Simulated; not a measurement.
# Sn2Mn6N2, LDA: a self-consistent calculation at fixed positions

Program: an electronic-structure code (development build), plane waves with its own PAW datasets. The cell is strained, with displaced atoms. It was generated, and needn't be a real material.

## Input

Lengths are in Å, energies in eV and positions fractional. Keys for the starting density, mixing and convergence are left out.

```yaml
crystal:
  lattice:
    - [7.963373, -0.022608, -0.007924]
    - [-0.011304, 3.946113, 0.013242]
    - [-0.003962, 0.013242, 3.945832]
  atoms:
    - { symbol: Sn, position: [0.000402, 0.996115, 0.972188] }
    - { symbol: Sn, position: [0.501317, 0.998574, 0.009347] }
    - { symbol: Mn, position: [0.999224, 0.488559, 0.507856] }
    - { symbol: Mn, position: [0.505062, 0.494368, 0.467416] }
    - { symbol: Mn, position: [0.257837, 0.006638, 0.454538] }
    - { symbol: Mn, position: [0.754594, 0.992884, 0.483248] }
    - { symbol: Mn, position: [0.233786, 0.541601, 0.010028] }
    - { symbol: Mn, position: [0.745895, 0.509493, 0.002426] }
    - { symbol: "N", position: [0.252862, 0.499651, 0.48636] }
    - { symbol: "N", position: [0.737329, 0.512721, 0.480402] }
kpoints:
  mp_grid: { grid: [3, 5, 5], shift: [0.0, 0.5, 0.0] }
magnetization:
  spin_polarized: false
scf:
  occupations: { method: fermi_dirac }
hamiltonian:
  pseudopotentials: { kind: paw }
  xc: lda
basis:
  ecutwfc: 420
```

## Result

- Free energy: -35555.4851 eV per cell, -3555.5485 eV per atom (its zero depends on the PAW datasets)
- Energy extrapolated to zero smearing: -35555.2251 eV per cell
- Valence electrons: 128
- k-points at the start of the run: 38
- Spin: not polarised

Electrons near each atom are the smooth valence density's integral over a sphere (radii in Å: Sn 1.40, Mn 1.40, N 1.02). The spheres may overlap, only waves up to 11 Å⁻¹ are summed, and the values aren't ionic charges.

| Atom | Electrons |
|---|---|
| Sn 1 | 12.52 |
| Sn 2 | 12.50 |
| Mn 3 | 14.86 |
| Mn 4 | 15.16 |
| Mn 5 | 15.02 |
| Mn 6 | 15.03 |
| Mn 7 | 15.06 |
| Mn 8 | 15.05 |
| N 9 | 5.04 |
| N 10 | 5.12 |

Long-wave Fourier components of the smooth valence density, as its integral over the cell times exp(-iG·r), in electrons:

| h k l | d, Å | Re | Im |
|---|---|---|---|
| 1 0 0 | 7.963 | 0.34 | 0.66 |
| 2 0 0 | 3.982 | -11.5 | -2.55 |
| 0 1 0 | 3.946 | -11.4 | 3.23 |
| 0 0 1 | 3.946 | -11.1 | -7.16 |
| 1 -1 0 | 3.544 | -1.68 | -0.79 |
| 1 0 -1 | 3.538 | 3.46 | -5.86 |
| 1 0 1 | 3.533 | -1.27 | 4.51 |
| 1 1 0 | 3.528 | 0.29 | -0.73 |
| 2 -1 0 | 2.811 | 0.43 | 9.12 |
| 2 0 -1 | 2.805 | 1.27 | -8.01 |
| 2 0 1 | 2.800 | 1.29 | 1.33 |
| 0 1 1 | 2.800 | 2.03 | 4.22 |
| 2 1 0 | 2.795 | 1.61 | 0.58 |
| 0 1 -1 | 2.781 | 1.84 | 4.24 |

This state isn't known to be the ground state.
